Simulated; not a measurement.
# Sb2Be2Pt2, a composed functional: a self-consistent calculation at fixed positions

Program: an electronic-structure code (development build), plane waves with its own PAW datasets. The cell is a known structure type with other elements put in, at an estimated volume. It was generated, and needn't be a real material.

## Input

Lengths are in Å, energies in eV and positions fractional. Keys for the starting density, mixing and convergence are left out.

```yaml
crystal:
  lattice:
    - [3.948575, 0.0, 0.0]
    - [-1.974287, 3.419567, 0.0]
    - [0.0, 0.0, 8.880482]
  atoms:
    - { symbol: Sb, position: [0.3333, 0.6667, 0.25] }
    - { symbol: Sb, position: [0.6666, 0.3333, 0.75] }
    - { symbol: Be, position: [0.3333, 0.6667, 0.75] }
    - { symbol: Be, position: [0.6666, 0.3333, 0.25] }
    - { symbol: Pt, position: [0.0, 0.0, 0.0] }
    - { symbol: Pt, position: [0.0, 0.0, 0.5] }
kpoints:
  mp_grid: { grid: [5, 5, 2], shift: [0.0, 0.0, 0.5] }
magnetization:
  spin_polarized: false
scf:
  occupations: { method: fermi_dirac }
  lower_state_search: "off"
hamiltonian:
  pseudopotentials: { kind: paw }
  xc: { exchange: r2scan, correlation: pbe }
basis:
  ecutwfc: 500
```

## Result

- Free energy: -38249.5190 eV per cell, -6374.9198 eV per atom (its zero depends on the PAW datasets)
- Energy extrapolated to zero smearing: -38249.4313 eV per cell
- Valence electrons: 70
- k-points at the start of the run: 9
- Spin: not polarised

Electrons near each atom are the smooth valence density's integral over a sphere (radii in Å: Sb 1.40, Be 1.31, Pt 1.40). The spheres may overlap, only waves up to 11 Å⁻¹ are summed, and the values aren't ionic charges.

| Atom | Electrons |
|---|---|
| Sb 1 | 13.26 |
| Sb 2 | 13.26 |
| Be 3 | 2.08 |
| Be 4 | 2.08 |
| Pt 5 | 16.66 |
| Pt 6 | 16.66 |

Long-wave Fourier components of the smooth valence density, as its integral over the cell times exp(-iG·r), in electrons:

| h k l | d, Å | Re | Im |
|---|---|---|---|
| 0 0 2 | 4.440 | 3.24 | 0.00 |
| 0 1 0 | 3.420 | 13.8 | 0.00 |
| 1 0 0 | 3.420 | 13.8 | 0.00 |
| 1 -1 0 | 3.420 | 13.8 | 0.00 |
| 0 1 1 | 3.191 | 15.0 | 0.00 |
| 0 1 -1 | 3.191 | -15.0 | 0.00 |
| 1 0 1 | 3.191 | -15.0 | 0.00 |
| 1 0 -1 | 3.191 | 15.0 | 0.00 |
| 1 -1 1 | 3.191 | 15.0 | 0.00 |
| 1 -1 -1 | 3.191 | -15.0 | 0.00 |
| 0 1 2 | 2.709 | 28.2 | 0.00 |
| 0 1 -2 | 2.709 | 28.2 | 0.00 |
| 1 0 2 | 2.709 | 28.2 | 0.00 |
| 1 0 -2 | 2.709 | 28.2 | 0.00 |

This state isn't known to be the ground state.
